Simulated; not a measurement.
# Yb2C4, r2SCAN: a self-consistent calculation at fixed positions

Program: an electronic-structure code (development build), plane waves with its own PAW datasets. The cell is a known structure type with other elements put in, at an estimated volume. It was generated, and needn't be a real material.

## Input

Lengths are in Å, energies in eV and positions fractional. Keys for the starting density, mixing and convergence are left out.

```yaml
crystal:
  lattice:
    - [1.921401, 3.327963, 0.0]
    - [-1.921401, 3.327963, 0.0]
    - [0.0, 0.0, 6.211122]
  atoms:
    - { symbol: Yb, position: [0.0, 0.0, 0.25] }
    - { symbol: Yb, position: [0.0, 0.0, 0.75] }
    - { symbol: C, position: [0.3333, 0.3334, 0.04106] }
    - { symbol: C, position: [0.6666, 0.6667, 0.54106] }
    - { symbol: C, position: [0.3333, 0.3334, 0.45894] }
    - { symbol: C, position: [0.6667, 0.6667, 0.95894] }
kpoints:
  mp_grid: { grid: [5, 5, 3], shift: [0.0, 0.0, 0.0] }
magnetization:
  spin_polarized: false
scf:
  occupations: { method: fermi_dirac, width: 0.021 }
  lower_state_search: standard
hamiltonian:
  pseudopotentials: { kind: paw }
  xc: r2scan
total_charge: 1
basis:
  ecutwfc: 500
```

## Result

- Free energy: -28621.8930 eV per cell, -4770.3155 eV per atom (its zero depends on the PAW datasets)
- Energy extrapolated to zero smearing: -28621.8915 eV per cell
- Valence electrons: 63
- k-points at the start of the run: 24
- Spin: not polarised

Electrons near each atom are the smooth valence density's integral over a sphere (radii in Å: Yb 1.40, C 1.06). The spheres may overlap, only waves up to 11 Å⁻¹ are summed, and the values aren't ionic charges.

| Atom | Electrons |
|---|---|
| Yb 1 | 21.99 |
| Yb 2 | 21.99 |
| C 3 | 3.24 |
| C 4 | 3.24 |
| C 5 | 3.24 |
| C 6 | 3.24 |

Long-wave Fourier components of the smooth valence density, as its integral over the cell times exp(-iG·r), in electrons:

| h k l | d, Å | Re | Im |
|---|---|---|---|
| 0 1 0 | 3.328 | 29.7 | 0.00 |
| 1 0 0 | 3.328 | 29.7 | 0.00 |
| 1 1 0 | 3.328 | 29.7 | 0.00 |
| 0 0 2 | 3.106 | -25.5 | 0.00 |
| 0 1 1 | 2.933 | -2.02 | 0.00 |
| 0 1 -1 | 2.933 | 2.02 | 0.00 |
| 1 0 1 | 2.933 | -2.02 | 0.00 |
| 1 0 -1 | 2.933 | 2.03 | 0.00 |
| 1 1 1 | 2.933 | 2.02 | 0.00 |
| 1 1 -1 | 2.933 | -2.03 | 0.00 |
| 0 1 2 | 2.271 | -29.3 | 0.00 |
| 0 1 -2 | 2.271 | -29.3 | 0.00 |
| 1 0 2 | 2.271 | -29.3 | 0.00 |
| 1 0 -2 | 2.271 | -29.3 | 0.00 |

This state isn't known to be the ground state.
